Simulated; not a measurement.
# F6YNb2Na, r2SCAN: a self-consistent calculation at fixed positions

Program: an electronic-structure code (development build), plane waves with its own PAW datasets. The cell is a known structure type with other elements put in, at an estimated volume. It was generated, and needn't be a real material.

## Input

Lengths are in Å, energies in eV and positions fractional. Keys for the starting density, mixing and convergence are left out.

```yaml
crystal:
  lattice:
    - [0.0, 4.026191, 4.026191]
    - [4.026191, 0.0, 4.026191]
    - [4.026191, 4.026191, 0.0]
  atoms:
    - { symbol: F, position: [0.75, 0.25, 0.25] }
    - { symbol: F, position: [0.25, 0.75, 0.25] }
    - { symbol: F, position: [0.25, 0.75, 0.75] }
    - { symbol: F, position: [0.75, 0.25, 0.75] }
    - { symbol: F, position: [0.25, 0.25, 0.75] }
    - { symbol: F, position: [0.75, 0.75, 0.25] }
    - { symbol: "Y", position: [0.0, 0.0, 0.0] }
    - { symbol: Nb, position: [0.25, 0.25, 0.25] }
    - { symbol: Nb, position: [0.75, 0.75, 0.75] }
    - { symbol: Na, position: [0.5, 0.5, 0.5] }
kpoints:
  mp_grid: { grid: [4, 4, 4], shift: [0.0, 0.0, 0.0] }
magnetization:
  spin_polarized: false
scf:
  occupations: { method: fermi_dirac }
  lower_state_search: "off"
hamiltonian:
  pseudopotentials: { kind: paw }
  xc: r2scan
basis:
  ecutwfc: 500
```

## Result

- Free energy: -19332.1377 eV per cell, -1933.2138 eV per atom (its zero depends on the PAW datasets)
- Energy extrapolated to zero smearing: -19331.9174 eV per cell
- Valence electrons: 88
- k-points at the start of the run: 8
- Spin: not polarised

Electrons near each atom are the smooth valence density's integral over a sphere (radii in Å: F 0.96, Y 1.40, Nb 1.40, Na 1.40). The spheres may overlap, only waves up to 11 Å⁻¹ are summed, and the values aren't ionic charges.

| Atom | Electrons |
|---|---|
| F 1 | 6.79 |
| F 2 | 6.79 |
| F 3 | 6.79 |
| F 4 | 6.79 |
| F 5 | 6.79 |
| F 6 | 6.79 |
| Y 7 | 9.90 |
| Nb 8 | 10.99 |
| Nb 9 | 10.99 |
| Na 10 | 9.43 |

Long-wave Fourier components of the smooth valence density, as its integral over the cell times exp(-iG·r), in electrons:

| h k l | d, Å | Re | Im |
|---|---|---|---|
| 0 0 1 | 4.649 | -0.08 | 0.00 |
| 0 1 0 | 4.649 | -0.08 | 0.00 |
| 1 0 0 | 4.649 | -0.08 | 0.00 |
| 1 1 1 | 4.649 | -0.08 | 0.00 |
| 0 1 1 | 4.026 | 9.17 | 0.00 |
| 1 0 1 | 4.026 | 9.17 | 0.00 |
| 1 1 0 | 4.026 | 9.17 | 0.00 |
| 0 1 -1 | 2.847 | 13.7 | 0.00 |
| 1 0 -1 | 2.847 | 13.7 | 0.00 |
| 1 1 2 | 2.847 | 13.7 | 0.00 |
| 1 2 1 | 2.847 | 13.7 | 0.00 |
| 1 -1 0 | 2.847 | 13.7 | 0.00 |
| 2 1 1 | 2.847 | 13.7 | 0.00 |
| 0 1 2 | 2.428 | -1.99 | 0.00 |

This state isn't known to be the ground state.
